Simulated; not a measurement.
# Si3NBa3, r2SCAN: a self-consistent calculation at fixed positions

Program: an electronic-structure code (development build), plane waves with its own PAW datasets. The cell is a known structure type with other elements put in, at an estimated volume. It was generated, and needn't be a real material.

## Input

Lengths are in Å, energies in eV and positions fractional. Keys for the starting density, mixing and convergence are left out.

```yaml
crystal:
  lattice:
    - [5.180197, 0.0, 0.0]
    - [0.0, 5.180197, 0.0]
    - [0.0, 0.0, 5.180197]
  atoms:
    - { symbol: Si, position: [0.0, 0.5, 0.5] }
    - { symbol: Si, position: [0.5, 0.0, 0.5] }
    - { symbol: Si, position: [0.5, 0.5, 0.0] }
    - { symbol: "N", position: [0.5, 0.5, 0.5] }
    - { symbol: Ba, position: [0.5, 0.0, 0.0] }
    - { symbol: Ba, position: [0.0, 0.5, 0.0] }
    - { symbol: Ba, position: [0.0, 0.0, 0.5] }
kpoints:
  mp_grid: { grid: [4, 4, 4], shift: [0.5, 0.5, 0.5] }
magnetization:
  spin_polarized: false
scf:
  occupations: { method: methfessel_paxton, width: 0.0357 }
  lower_state_search: "off"
hamiltonian:
  pseudopotentials: { kind: paw }
  xc: r2scan
basis:
  ecutwfc: 500
```

## Result

- Free energy: -20179.0324 eV per cell, -2882.7189 eV per atom (its zero depends on the PAW datasets)
- Energy extrapolated to zero smearing: -20179.0311 eV per cell
- Valence electrons: 47
- k-points at the start of the run: 4
- Spin: not polarised

Electrons near each atom are the smooth valence density's integral over a sphere (radii in Å: Si 1.40, N 1.02, Ba 1.40). The spheres may overlap, only waves up to 11 Å⁻¹ are summed, and the values aren't ionic charges.

| Atom | Electrons |
|---|---|
| Si 1 | 3.61 |
| Si 2 | 3.61 |
| Si 3 | 3.61 |
| N 4 | 4.36 |
| Ba 5 | 7.88 |
| Ba 6 | 7.88 |
| Ba 7 | 7.88 |

Long-wave Fourier components of the smooth valence density, as its integral over the cell times exp(-iG·r), in electrons:

| h k l | d, Å | Re | Im |
|---|---|---|---|
| 0 0 1 | 5.180 | -0.42 | 0.00 |
| 0 1 0 | 5.180 | -0.42 | 0.00 |
| 1 0 0 | 5.180 | -0.42 | 0.00 |
| 0 1 1 | 3.663 | -2.72 | 0.00 |
| 0 1 -1 | 3.663 | -2.72 | 0.00 |
| 1 0 1 | 3.663 | -2.72 | 0.00 |
| 1 0 -1 | 3.663 | -2.72 | 0.00 |
| 1 1 0 | 3.663 | -2.72 | 0.00 |
| 1 -1 0 | 3.663 | -2.72 | 0.00 |
| 1 1 1 | 2.991 | -10.2 | 0.00 |
| 1 1 -1 | 2.991 | -10.2 | 0.00 |
| 1 -1 1 | 2.991 | -10.2 | 0.00 |
| 1 -1 -1 | 2.991 | -10.2 | 0.00 |
| 0 0 2 | 2.590 | 12.1 | 0.00 |

This state isn't known to be the ground state.
